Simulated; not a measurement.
# Pd4Dy4Pb2, PBE: a self-consistent calculation at fixed positions

Program: an electronic-structure code (development build), plane waves with its own PAW datasets. The cell is a known structure type with other elements put in, then strained and with its atoms displaced. It was generated, and needn't be a real material.

## Input

Lengths are in Å, energies in eV and positions fractional. Keys for the starting density, mixing and convergence are left out.

```yaml
crystal:
  lattice:
    - [7.736291, -0.071018, 0.259059]
    - [-0.071018, 7.726256, -0.101875]
    - [0.119878, -0.047142, 3.529914]
  atoms:
    - { symbol: Pd, position: [0.368623, 0.858504, 0.003414] }
    - { symbol: Pd, position: [0.140345, 0.381848, 0.015163] }
    - { symbol: Pd, position: [0.64504, 0.125153, 0.983249] }
    - { symbol: Pd, position: [0.879623, 0.627852, 0.006134] }
    - { symbol: Dy, position: [0.167185, 0.675129, 0.446173] }
    - { symbol: Dy, position: [0.329113, 0.172479, 0.513102] }
    - { symbol: Dy, position: [0.82716, 0.330568, 0.479111] }
    - { symbol: Dy, position: [0.662203, 0.827208, 0.541839] }
    - { symbol: Pb, position: [0.00459, 0.986981, 0.011674] }
    - { symbol: Pb, position: [0.520791, 0.496734, 0.012029] }
kpoints:
  mp_grid: { grid: [3, 3, 5], shift: [0.0, 0.5, 0.0] }
magnetization:
  spin_polarized: false
scf:
  occupations: { method: fermi_dirac }
  lower_state_search: "off"
hamiltonian:
  pseudopotentials: { kind: paw }
  xc: pbe
basis:
  ecutwfc: 420
```

## Result

- Free energy: -94118.0913 eV per cell, -9411.8091 eV per atom (its zero depends on the PAW datasets)
- Energy extrapolated to zero smearing: -94116.5732 eV per cell
- Valence electrons: 180
- k-points at the start of the run: 23
- Spin: not polarised

Electrons near each atom are the smooth valence density's integral over a sphere (radii in Å: Pd 1.40, Dy 1.40, Pb 1.40). The spheres may overlap, only waves up to 11 Å⁻¹ are summed, and the values aren't ionic charges.

| Atom | Electrons |
|---|---|
| Pd 1 | 17.46 |
| Pd 2 | 17.42 |
| Pd 3 | 17.43 |
| Pd 4 | 17.43 |
| Dy 5 | 18.13 |
| Dy 6 | 17.99 |
| Dy 7 | 18.05 |
| Dy 8 | 18.05 |
| Pb 9 | 12.13 |
| Pb 10 | 12.15 |

Long-wave Fourier components of the smooth valence density, as its integral over the cell times exp(-iG·r), in electrons:

| h k l | d, Å | Re | Im |
|---|---|---|---|
| 0 1 0 | 7.723 | -1.71 | 2.98 |
| 1 0 0 | 7.722 | 0.63 | 0.58 |
| 1 -1 0 | 5.508 | -24.1 | -0.75 |
| 1 1 0 | 5.415 | -19.7 | 1.35 |
| 0 2 0 | 3.862 | -16.8 | 2.14 |
| 2 0 0 | 3.861 | -18.6 | -3.72 |
| 0 0 1 | 3.523 | 14.8 | -3.66 |
| 1 -2 0 | 3.478 | 4.28 | 3.85 |
| 2 -1 0 | 3.477 | -6.16 | -5.08 |
| 1 2 0 | 3.431 | 0.69 | 0.95 |
| 2 1 0 | 3.430 | 4.45 | 6.89 |
| 1 0 1 | 3.290 | -4.46 | -6.78 |
| 0 1 -1 | 3.237 | -2.35 | -4.31 |
| 0 1 1 | 3.175 | -0.27 | 9.48 |

This state isn't known to be the ground state.
